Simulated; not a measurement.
# O9Co3Nd3, a composed functional: a self-consistent calculation at fixed positions

Program: an electronic-structure code (development build), plane waves with its own PAW datasets. The cell is a slab in vacuum. It was generated, and needn't be a real material.

## Input

Lengths are in Å, energies in eV and positions fractional. Keys for the starting density, mixing and convergence are left out.

```yaml
crystal:
  lattice:
    - [3.823663, 0.0, 0.0]
    - [-0.009318, 3.744972, 0.0]
    - [0.0, 0.0, 26.21408932]
  atoms:
    - { symbol: O, position: [0.001531, 0.506256, 0.3302906] }
    - { symbol: O, position: [0.993426, 0.513894, 0.4670767] }
    - { symbol: O, position: [0.00305, 0.543276, 0.59825415] }
    - { symbol: O, position: [0.528028, 0.046296, 0.33212899] }
    - { symbol: O, position: [0.50073, 0.029154, 0.46957599] }
    - { symbol: O, position: [0.501342, 0.083354, 0.60283454] }
    - { symbol: O, position: [0.501988, 0.52279, 0.39859386] }
    - { symbol: O, position: [0.503721, 0.551133, 0.54060157] }
    - { symbol: O, position: [0.480758, 0.547752, 0.67574689] }
    - { symbol: Co, position: [0.512608, 0.494486, 0.32425311] }
    - { symbol: Co, position: [0.464896, 0.533228, 0.46488408] }
    - { symbol: Co, position: [0.475139, 0.559731, 0.60423506] }
    - { symbol: Nd, position: [0.025782, 0.99339, 0.39678827] }
    - { symbol: Nd, position: [0.982871, 0.07485, 0.53627127] }
    - { symbol: Nd, position: [0.981353, 0.052508, 0.67033996] }
kpoints:
  mp_grid: { grid: [5, 5, 1], shift: [0.0, 0.0, 0.0] }
magnetization:
  spin_polarized: false
scf:
  occupations: { method: fermi_dirac }
  lower_state_search: "off"
hamiltonian:
  pseudopotentials: { kind: paw }
  xc:
    exchange: { pbe: { weight: 1.0, kappa: 0.855, mu: 0.2345 } }
    correlation: lda
efield:
  axis: 3
  dipole_correction: true
basis:
  ecutwfc: 420
```

## Result

- Free energy: -42926.0763 eV per cell, -2861.7384 eV per atom (its zero depends on the PAW datasets)
- Energy extrapolated to zero smearing: -42925.2024 eV per cell
- Valence electrons: 147
- k-points at the start of the run: 13
- Spin: not polarised

Electrons near each atom are the smooth valence density's integral over a sphere (radii in Å: O 0.95, Co 1.39, Nd 1.40). The spheres may overlap, only waves up to 11 Å⁻¹ are summed, and the values aren't ionic charges.

| Atom | Electrons |
|---|---|
| O 1 | 5.66 |
| O 2 | 5.78 |
| O 3 | 5.80 |
| O 4 | 5.73 |
| O 5 | 5.77 |
| O 6 | 5.81 |
| O 7 | 5.79 |
| O 8 | 5.86 |
| O 9 | 5.66 |
| Co 10 | 17.64 |
| Co 11 | 18.34 |
| Co 12 | 18.86 |
| Nd 13 | 11.44 |
| Nd 14 | 11.52 |
| Nd 15 | 11.49 |

Long-wave Fourier components of the smooth valence density, as its integral over the cell times exp(-iG·r), in electrons:

| h k l | d, Å | Re | Im |
|---|---|---|---|
| 0 0 1 | 26.214 | -109 | -4.08 |
| 0 0 2 | 13.107 | 29.5 | 1.50 |
| 0 0 3 | 8.738 | 26.1 | 5.81 |
| 0 0 4 | 6.553 | -25.7 | -8.12 |
| 0 0 5 | 5.243 | -4.29 | -1.61 |
| 0 0 6 | 4.369 | 18.5 | 18.8 |
| 1 0 0 | 3.824 | -31.0 | -2.99 |
| 1 0 1 | 3.784 | 23.7 | 11.1 |
| 1 0 -1 | 3.784 | 21.5 | -4.35 |
| 0 1 0 | 3.745 | -31.8 | 2.25 |
| 0 0 7 | 3.745 | -3.02 | -30.3 |
| 0 1 1 | 3.707 | 22.0 | 5.57 |
| 0 1 -1 | 3.707 | 24.4 | -10.9 |
| 1 0 2 | 3.671 | -5.61 | -7.88 |

This state isn't known to be the ground state.
